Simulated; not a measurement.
# Ni2Br8, a composed functional: a self-consistent calculation at fixed positions

Program: an electronic-structure code (development build), plane waves with its own PAW datasets. The cell is disordered. It was generated, and needn't be a real material.

## Input

Lengths are in Å, energies in eV and positions fractional. Keys for the starting density, mixing and convergence are left out.

```yaml
crystal:
  lattice:
    - [5.242785, -0.815469, -1.508601]
    - [0.955054, 7.05235, 0.762651]
    - [-0.666677, -0.332575, 7.693118]
  atoms:
    - { symbol: Ni, position: [0.471429, 0.925498, 0.420325] }
    - { symbol: Ni, position: [0.812709, 0.048445, 0.016239] }
    - { symbol: Br, position: [0.048894, 0.832301, 0.588932] }
    - { symbol: Br, position: [0.441197, 0.262496, 0.146706] }
    - { symbol: Br, position: [0.444693, 0.523752, 0.664775] }
    - { symbol: Br, position: [0.966269, 0.507935, 0.981027] }
    - { symbol: Br, position: [0.290757, 0.868467, 0.998609] }
    - { symbol: Br, position: [0.076776, 0.217193, 0.747078] }
    - { symbol: Br, position: [0.722095, 0.635971, 0.250713] }
    - { symbol: Br, position: [0.064454, 0.293554, 0.3541] }
kpoints:
  mp_grid: { grid: [4, 3, 3], shift: [0.0, 0.5, 0.5] }
magnetization:
  spin_polarized: false
scf:
  occupations: { method: fermi_dirac }
  lower_state_search: "off"
hamiltonian:
  pseudopotentials: { kind: paw }
  xc: { exchange: { rpw86: 0.6, pbe: 0.4 }, correlation: lyp }
basis:
  ecutwfc: 420
```

## Result

- Free energy: -34137.0978 eV per cell, -3413.7098 eV per atom (its zero depends on the PAW datasets)
- Energy extrapolated to zero smearing: -34136.7560 eV per cell
- Valence electrons: 92
- k-points at the start of the run: 19
- Spin: not polarised

Electrons near each atom are the smooth valence density's integral over a sphere (radii in Å: Ni 1.38, Br 1.40). The spheres may overlap, only waves up to 11 Å⁻¹ are summed, and the values aren't ionic charges.

| Atom | Electrons |
|---|---|
| Ni 1 | 16.75 |
| Ni 2 | 16.77 |
| Br 3 | 5.88 |
| Br 4 | 5.90 |
| Br 5 | 5.86 |
| Br 6 | 5.86 |
| Br 7 | 5.90 |
| Br 8 | 5.85 |
| Br 9 | 5.87 |
| Br 10 | 5.87 |

Long-wave Fourier components of the smooth valence density, as its integral over the cell times exp(-iG·r), in electrons:

| h k l | d, Å | Re | Im |
|---|---|---|---|
| 0 0 1 | 7.241 | 5.55 | -10.2 |
| 0 1 0 | 7.144 | 21.5 | 0.26 |
| 0 1 1 | 5.185 | 2.90 | -17.6 |
| 1 0 0 | 5.169 | -2.31 | 3.61 |
| 1 0 -1 | 5.130 | 9.43 | 4.21 |
| 0 1 -1 | 4.992 | 1.30 | -4.94 |
| 1 -1 -1 | 4.287 | 5.07 | -1.69 |
| 1 -1 0 | 4.253 | -7.50 | 15.7 |
| 1 1 0 | 4.126 | -4.56 | -4.83 |
| 1 1 -1 | 4.056 | 18.4 | 2.80 |
| 1 0 1 | 3.652 | 20.4 | 24.2 |
| 0 0 2 | 3.621 | 19.9 | 3.54 |
| 1 0 -2 | 3.611 | -1.78 | 13.9 |
| 0 2 0 | 3.572 | 14.8 | 6.03 |

This state isn't known to be the ground state.
